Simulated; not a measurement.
# Cs4C4N3S4, a composed functional: a self-consistent calculation at fixed positions

Program: an electronic-structure code (development build), plane waves with its own PAW datasets. The cell is a crystal's, with a point defect. It was generated, and needn't be a real material.

## Input

Lengths are in Å, energies in eV and positions fractional. Keys for the starting density, mixing and convergence are left out.

```yaml
crystal:
  lattice:
    - [7.782822, 0.029917, -0.032109]
    - [0.023745, 6.167384, -0.045174]
    - [-0.033534, -0.059442, 8.210163]
  atoms:
    - { symbol: Cs, position: [0.174371, 0.245991, 0.107635] }
    - { symbol: Cs, position: [0.326958, 0.737612, 0.604793] }
    - { symbol: Cs, position: [0.653179, 0.242658, 0.379886] }
    - { symbol: Cs, position: [0.838334, 0.725619, 0.912997] }
    - { symbol: C, position: [0.17174, 0.265837, 0.551952] }
    - { symbol: C, position: [0.338051, 0.760232, 0.058469] }
    - { symbol: C, position: [0.665408, 0.253445, 0.934761] }
    - { symbol: C, position: [0.824875, 0.748234, 0.426964] }
    - { symbol: "N", position: [0.219792, 0.753793, 0.968393] }
    - { symbol: "N", position: [0.784297, 0.26153, 0.031768] }
    - { symbol: "N", position: [0.723614, 0.747906, 0.533788] }
    - { symbol: S, position: [0.019729, 0.256185, 0.68715] }
    - { symbol: S, position: [0.486638, 0.749196, 0.183172] }
    - { symbol: S, position: [0.516002, 0.268481, 0.806875] }
    - { symbol: S, position: [0.990056, 0.763383, 0.310779] }
kpoints:
  mp_grid: { grid: [3, 3, 3], shift: [0.5, 0.0, 0.0] }
magnetization:
  spin_polarized: false
scf:
  occupations: { method: methfessel_paxton, width: 0.2381 }
  lower_state_search: "off"
hamiltonian:
  pseudopotentials: { kind: paw }
  xc: { exchange: rpbe, correlation: lda }
basis:
  ecutwfc: 420
```

## Result

- Free energy: -28875.0769 eV per cell, -1925.0051 eV per atom (its zero depends on the PAW datasets)
- Energy extrapolated to zero smearing: -28875.0589 eV per cell
- Valence electrons: 91
- k-points at the start of the run: 14
- Spin: not polarised

Electrons near each atom are the smooth valence density's integral over a sphere (radii in Å: Cs 1.40, C 1.06, N 1.02, S 1.32). The spheres may overlap, only waves up to 11 Å⁻¹ are summed, and the values aren't ionic charges.

| Atom | Electrons |
|---|---|
| Cs 1 | 6.72 |
| Cs 2 | 6.73 |
| Cs 3 | 6.72 |
| Cs 4 | 6.74 |
| C 5 | 3.68 |
| C 6 | 5.06 |
| C 7 | 4.86 |
| C 8 | 4.90 |
| N 9 | 5.35 |
| N 10 | 5.26 |
| N 11 | 5.31 |
| S 12 | 5.67 |
| S 13 | 5.93 |
| S 14 | 5.85 |
| S 15 | 5.77 |

Long-wave Fourier components of the smooth valence density, as its integral over the cell times exp(-iG·r), in electrons:

| h k l | d, Å | Re | Im |
|---|---|---|---|
| 0 0 1 | 8.209 | 5.50 | -0.46 |
| 1 0 0 | 7.782 | 0.47 | 3.65 |
| 0 1 0 | 6.167 | -1.97 | 4.50 |
| 1 0 -1 | 5.671 | -2.34 | -3.07 |
| 1 0 1 | 5.625 | 0.90 | -3.12 |
| 0 1 -1 | 4.965 | -5.12 | -1.51 |
| 0 1 1 | 4.897 | 4.24 | -5.68 |
| 1 1 0 | 4.851 | 3.87 | -0.76 |
| 1 -1 0 | 4.816 | -3.63 | -0.64 |
| 1 1 -1 | 4.207 | 8.27 | -0.97 |
| 1 -1 1 | 4.165 | -9.18 | -2.45 |
| 1 1 1 | 4.147 | 8.99 | -1.31 |
| 1 -1 -1 | 4.142 | -8.91 | -2.59 |
| 0 0 2 | 4.105 | 13.5 | -1.80 |

This state isn't known to be the ground state.
